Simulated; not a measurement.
# Se2Zr2Si2, PBE with spin-orbit coupling: a self-consistent calculation at fixed positions

Program: an electronic-structure code (development build), plane waves with its own PAW datasets. The cell is a known structure type with other elements put in, at an estimated volume. It was generated, and needn't be a real material.

## Input

Lengths are in Å, energies in eV and positions fractional. Keys for the starting density, mixing and convergence are left out.

```yaml
crystal:
  lattice:
    - [3.993665, 0.0, 0.0]
    - [0.0, 3.993665, 0.0]
    - [0.0, 0.0, 7.794943]
  atoms:
    - { symbol: Se, position: [0.0, 0.0, 0.0] }
    - { symbol: Se, position: [0.5, 0.5, 0.0] }
    - { symbol: Zr, position: [0.5, 0.0, 0.64] }
    - { symbol: Zr, position: [0.0, 0.5, 0.36] }
    - { symbol: Si, position: [0.5, 0.0, 0.255] }
    - { symbol: Si, position: [0.0, 0.5, 0.745] }
kpoints:
  mp_grid: { grid: [5, 5, 3], shift: [0.0, 0.0, 0.5] }
magnetization:
  noncollinear: true
  spin_orbit: true
scf:
  occupations: { method: fermi_dirac, width: 0.0161 }
hamiltonian:
  pseudopotentials: { kind: paw_fr }
  xc: pbe
basis:
  ecutwfc: 420
```

## Result

- Free energy: -20578.7719 eV per cell, -3429.7953 eV per atom (its zero depends on the PAW datasets)
- Energy extrapolated to zero smearing: -20578.7688 eV per cell
- Valence electrons: 64
- k-points at the start of the run: 12
- Spin: spinor wavefunctions, with every site's spin moment under 0.01 μB

Electrons near each atom are the smooth valence density's integral over a sphere (radii in Å: Se 1.40, Zr 1.40, Si 1.40). The spheres may overlap, only waves up to 11 Å⁻¹ are summed, and the values aren't ionic charges.

| Atom | Electrons |
|---|---|
| Se 1 | 14.90 |
| Se 2 | 14.90 |
| Zr 3 | 9.80 |
| Zr 4 | 9.80 |
| Si 5 | 3.23 |
| Si 6 | 3.23 |

Long-wave Fourier components of the smooth valence density, as its integral over the cell times exp(-iG·r), in electrons:

| h k l | d, Å | Re | Im |
|---|---|---|---|
| 0 0 1 | 7.795 | 16.1 | 0.00 |
| 0 0 2 | 3.897 | 18.4 | 0.00 |
| 0 1 1 | 3.554 | 0.00 | 7.48 |
| 0 1 -1 | 3.554 | 0.00 | -7.48 |
| 1 0 1 | 3.554 | 0.00 | -7.48 |
| 1 0 -1 | 3.554 | 0.00 | 7.48 |
| 1 1 0 | 2.824 | 8.40 | 0.00 |
| 1 -1 0 | 2.824 | 8.40 | 0.00 |
| 0 1 2 | 2.789 | 0.00 | -10.3 |
| 0 1 -2 | 2.789 | 0.00 | 10.3 |
| 1 0 2 | 2.789 | 0.00 | 10.3 |
| 1 0 -2 | 2.789 | 0.00 | -10.3 |
| 1 1 1 | 2.655 | 26.3 | 0.00 |
| 1 1 -1 | 2.655 | 26.3 | 0.00 |

This state isn't known to be the ground state.
